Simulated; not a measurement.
# Mn2Ni, a composed functional: a self-consistent calculation at fixed positions

Program: an electronic-structure code (development build), plane waves with its own PAW datasets. The cell is a known structure type with other elements put in, then strained and with its atoms displaced. It was generated, and needn't be a real material.

## Input

Lengths are in Å, energies in eV and positions fractional. Keys for the starting density, mixing and convergence are left out.

```yaml
crystal:
  lattice:
    - [-0.001655, 3.14767, 0.004598]
    - [3.175951, -0.001655, -0.001537]
    - [1.58912, 1.567108, -4.009849]
  atoms:
    - { symbol: Mn, position: [0.351906, 0.331571, 0.337328], spin: 4.5 }
    - { symbol: Mn, position: [0.673872, 0.667304, 0.665571], spin: 4.5 }
    - { symbol: Ni, position: [0.010136, 0.013185, 0.978009], spin: 2.0 }
kpoints:
  mp_grid: { grid: [4, 4, 3], shift: [0, 0, 0] }
magnetization:
  spin_polarized: true
scf:
  occupations: { method: fermi_dirac }
hamiltonian:
  pseudopotentials: { kind: paw }
  xc:
    exchange: pbe
    correlation: pbe
    exx: [{ coeff: 0.264, omega: 0.577 }, { coeff: 0.045 }]
basis:
  ecutwfc: 420
```

## Result

The hybrid ran on the mesh above. Its free energy and density were then corrected to a 6×6×5 mesh, by adding the change that a PBE run showed between the two meshes.

- Free energy: -13634.3090 eV per cell, -4544.7697 eV per atom (its zero depends on the PAW datasets)
- Valence electrons: 48
- k-points at the start of the run: 26
- Spin: collinear
- Total spin moment of the cell: about 0.4 μB

Electrons near each atom are the smooth valence density's integral over a sphere (radii in Å: Mn 1.40, Ni 1.38). The spheres may overlap, only waves up to 11 Å⁻¹ are summed, and the values aren't ionic charges. The spin moments are the program's own, from other spheres that don't overlap.

| Atom | Electrons | Spin moment, μB |
|---|---|---|
| Mn 1 | 14.38 | -4.08 |
| Mn 2 | 14.50 | 3.89 |
| Ni 3 | 17.79 | 0.73 |

Long-wave Fourier components of the smooth valence density, as its integral over the cell times exp(-iG·r), in electrons:

| h k l | d, Å | Re | Im |
|---|---|---|---|
| 0 0 1 | 4.011 | 2.81 | 2.25 |
| 0 1 1 | 2.954 | 3.46 | 0.80 |
| 0 1 0 | 2.952 | 3.41 | -1.15 |
| 1 0 0 | 2.933 | 2.71 | 0.03 |
| 1 0 1 | 2.927 | 4.26 | 1.84 |
| 1 -1 0 | 2.237 | 28.0 | -1.18 |
| 1 1 1 | 2.235 | 28.0 | -1.53 |
| 0 1 2 | 2.047 | 25.7 | 1.82 |
| 0 1 -1 | 2.045 | 25.7 | -2.14 |
| 1 0 -1 | 2.041 | 25.6 | -3.22 |
| 1 0 2 | 2.035 | 25.5 | 0.73 |
| 0 0 2 | 2.006 | 2.93 | 2.98 |
| 1 -1 -1 | 1.956 | 3.25 | -0.68 |
| 1 1 0 | 1.953 | 3.22 | -0.95 |

This state isn't known to be the ground state.
